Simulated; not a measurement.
# Au2FeSi2, a composed functional: a self-consistent calculation at fixed positions

Program: an electronic-structure code (development build), plane waves with its own PAW datasets. The cell is a known structure type with other elements put in, at an estimated volume. It was generated, and needn't be a real material.

## Input

Lengths are in Å, energies in eV and positions fractional. Keys for the starting density, mixing and convergence are left out.

```yaml
crystal:
  lattice:
    - [0.0, 4.013304, 0.0]
    - [4.013304, 0.0, 0.0]
    - [2.006652, 2.006652, -4.828152]
  atoms:
    - { symbol: Au, position: [0.75, 0.25, 0.5] }
    - { symbol: Au, position: [0.25, 0.75, 0.5] }
    - { symbol: Fe, position: [0.0, 0.0, 0.0] }
    - { symbol: Si, position: [0.3881, 0.3881, 0.2238] }
    - { symbol: Si, position: [0.6119, 0.6119, 0.7762] }
kpoints:
  mp_grid: { grid: [5, 5, 4], shift: [0.5, 0.5, 0.0] }
magnetization:
  spin_polarized: false
scf:
  occupations: { method: gaussian, width: 0.0128 }
  lower_state_search: "off"
hamiltonian:
  pseudopotentials: { kind: paw }
  xc: { exchange: r2scan, correlation: pbesol }
basis:
  ecutwfc: 500
```

## Result

- Free energy: -32122.7378 eV per cell, -6424.5476 eV per atom (its zero depends on the PAW datasets)
- Energy extrapolated to zero smearing: -32122.7372 eV per cell
- Valence electrons: 62
- k-points at the start of the run: 33
- Spin: not polarised

Electrons near each atom are the smooth valence density's integral over a sphere (radii in Å: Au 1.40, Fe 1.40, Si 1.40). The spheres may overlap, only waves up to 11 Å⁻¹ are summed, and the values aren't ionic charges.

| Atom | Electrons |
|---|---|
| Au 1 | 18.30 |
| Au 2 | 18.30 |
| Fe 3 | 15.10 |
| Si 4 | 4.03 |
| Si 5 | 4.03 |

Long-wave Fourier components of the smooth valence density, as its integral over the cell times exp(-iG·r), in electrons:

| h k l | d, Å | Re | Im |
|---|---|---|---|
| 0 0 1 | 4.828 | -16.3 | 0.00 |
| 0 1 0 | 3.706 | 10.0 | 0.00 |
| 0 1 1 | 3.706 | 10.0 | 0.00 |
| 1 0 0 | 3.706 | 10.0 | 0.00 |
| 1 0 1 | 3.706 | 10.0 | 0.00 |
| 1 1 1 | 2.838 | -9.38 | 0.00 |
| 1 -1 0 | 2.838 | -9.37 | 0.00 |
| 0 1 2 | 2.511 | 10.7 | 0.00 |
| 0 1 -1 | 2.511 | 10.7 | 0.00 |
| 1 0 2 | 2.511 | 10.7 | 0.00 |
| 1 0 -1 | 2.511 | 10.7 | 0.00 |
| 1 1 0 | 2.446 | 29.1 | 0.00 |
| 1 1 2 | 2.446 | 29.1 | 0.00 |
| 1 -1 1 | 2.446 | 29.1 | 0.00 |

This state isn't known to be the ground state.
